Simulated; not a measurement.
# CdHo, PBE: a self-consistent calculation at fixed positions

Program: an electronic-structure code (development build), plane waves with its own PAW datasets. The cell is a known structure type with other elements put in, then strained and with its atoms displaced. It was generated, and needn't be a real material.

## Input

Lengths are in Å, energies in eV and positions fractional. Keys for the starting density, mixing and convergence are left out.

```yaml
crystal:
  lattice:
    - [3.749801, 0.009614, 0.114479]
    - [0.009614, 3.665305, -0.030935]
    - [0.114479, -0.030935, 3.731661]
  atoms:
    - { symbol: Cd, position: [0.995309, 0.979115, 0.998822] }
    - { symbol: Ho, position: [0.476273, 0.511856, 0.509189] }
kpoints:
  mp_grid: { grid: [5, 5, 5], shift: [0.5, 0.5, 0.0] }
magnetization:
  spin_polarized: false
scf:
  occupations: { method: fermi_dirac }
  lower_state_search: "off"
hamiltonian:
  pseudopotentials: { kind: paw }
  xc: pbe
basis:
  ecutwfc: 420
```

## Result

- Free energy: -19572.1716 eV per cell, -9786.0858 eV per atom (its zero depends on the PAW datasets)
- Energy extrapolated to zero smearing: -19571.8293 eV per cell
- Valence electrons: 41
- k-points at the start of the run: 63
- Spin: not polarised

Electrons near each atom are the smooth valence density's integral over a sphere (radii in Å: Cd 1.40, Ho 1.40). The spheres may overlap, only waves up to 11 Å⁻¹ are summed, and the values aren't ionic charges.

| Atom | Electrons |
|---|---|
| Cd 1 | 18.84 |
| Ho 2 | 18.95 |

Long-wave Fourier components of the smooth valence density, as its integral over the cell times exp(-iG·r), in electrons:

| h k l | d, Å | Re | Im |
|---|---|---|---|
| 1 0 0 | 3.744 | 0.03 | -1.85 |
| 0 0 1 | 3.726 | -0.10 | 1.01 |
| 0 1 0 | 3.665 | -0.21 | 3.13 |
| 1 0 1 | 2.726 | 25.1 | 1.62 |
| 0 1 -1 | 2.635 | 24.4 | 1.30 |
| 1 1 0 | 2.627 | 24.3 | 2.86 |
| 1 -1 0 | 2.611 | 24.0 | 1.49 |
| 0 1 1 | 2.591 | 24.0 | 0.05 |
| 1 0 -1 | 2.564 | 23.7 | 2.74 |
| 1 -1 1 | 2.196 | -0.27 | -2.71 |
| 1 1 1 | 2.179 | -0.51 | 1.52 |
| 1 1 -1 | 2.117 | -0.39 | 0.15 |
| 1 -1 -1 | 2.086 | -0.03 | -3.83 |
| 2 0 0 | 1.872 | 16.7 | 3.05 |

This state isn't known to be the ground state.
